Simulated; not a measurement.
# WBr6, a composed functional +U: a self-consistent calculation at fixed positions

Program: an electronic-structure code (development build), plane waves with its own PAW datasets. The cell is a known structure type with other elements put in, then strained and with its atoms displaced. It was generated, and needn't be a real material.

## Input

Lengths are in Å, energies in eV and positions fractional. Keys for the starting density, mixing and convergence are left out.

```yaml
crystal:
  lattice:
    - [3.183142, 5.539034, -0.082771]
    - [-3.263238, 5.585278, 0.074416]
    - [-3.380094, 1.872765, 6.08648]
  atoms:
    - { symbol: W, position: [0.000941, 0.999897, 0.001503] }
    - { symbol: Br, position: [0.362849, 0.849955, 0.238221] }
    - { symbol: Br, position: [0.783454, 0.135046, 0.241959] }
    - { symbol: Br, position: [0.078923, 0.54831, 0.229156] }
    - { symbol: Br, position: [0.624576, 0.149068, 0.760554] }
    - { symbol: Br, position: [0.224825, 0.856896, 0.765933] }
    - { symbol: Br, position: [0.912573, 0.459159, 0.760325] }
kpoints:
  mp_grid: { grid: [4, 4, 3], shift: [0.5, 0.5, 0.5] }
magnetization:
  spin_polarized: false
scf:
  occupations: { method: fermi_dirac }
  lower_state_search: "off"
hamiltonian:
  pseudopotentials: { kind: paw }
  xc: { exchange: { rpw86: 0.29, rpbe: 0.71 }, correlation: lyp }
  hubbard:
    projectors: all-electron-ortho-atomic
    sites: [{ species: W, l: d, u_eff: 3.73 }]
basis:
  ecutwfc: 420
```

## Result

- Free energy: -27185.4722 eV per cell, -3883.6389 eV per atom (its zero depends on the PAW datasets)
- Energy extrapolated to zero smearing: -27185.4703 eV per cell
- Valence electrons: 56
- k-points at the start of the run: 24
- Spin: not polarised

Electrons near each atom are the smooth valence density's integral over a sphere (radii in Å: W 1.40, Br 1.40). The spheres may overlap, only waves up to 11 Å⁻¹ are summed, and the values aren't ionic charges.

| Atom | Electrons |
|---|---|
| W 1 | 12.64 |
| Br 2 | 6.23 |
| Br 3 | 6.13 |
| Br 4 | 6.20 |
| Br 5 | 6.17 |
| Br 6 | 6.12 |
| Br 7 | 6.17 |

Eigenvalues of the Hubbard occupation matrices (for one spin):

- W 1 5d: 0.40 0.40 0.41 0.51 0.52

Long-wave Fourier components of the smooth valence density, as its integral over the cell times exp(-iG·r), in electrons:

| h k l | d, Å | Re | Im |
|---|---|---|---|
| 0 0 1 | 6.004 | 14.2 | -0.05 |
| 0 1 1 | 5.419 | 14.2 | 0.00 |
| 1 1 0 | 5.317 | 14.8 | 0.03 |
| 1 0 0 | 5.232 | 14.7 | -0.14 |
| 1 0 -1 | 4.810 | 13.2 | 0.27 |
| 1 1 1 | 4.728 | 12.6 | -0.50 |
| 0 1 0 | 4.676 | 12.8 | 0.38 |
| 0 1 2 | 3.584 | 6.72 | 0.27 |
| 1 1 -1 | 3.503 | 6.69 | 0.41 |
| 1 0 1 | 3.424 | 6.73 | -0.92 |
| 1 2 1 | 3.234 | -1.74 | -0.29 |
| 1 -1 -1 | 3.220 | -0.85 | 0.09 |
| 2 1 0 | 3.193 | -1.24 | -0.55 |
| 1 0 -2 | 3.080 | 5.49 | 0.37 |

This state isn't known to be the ground state.
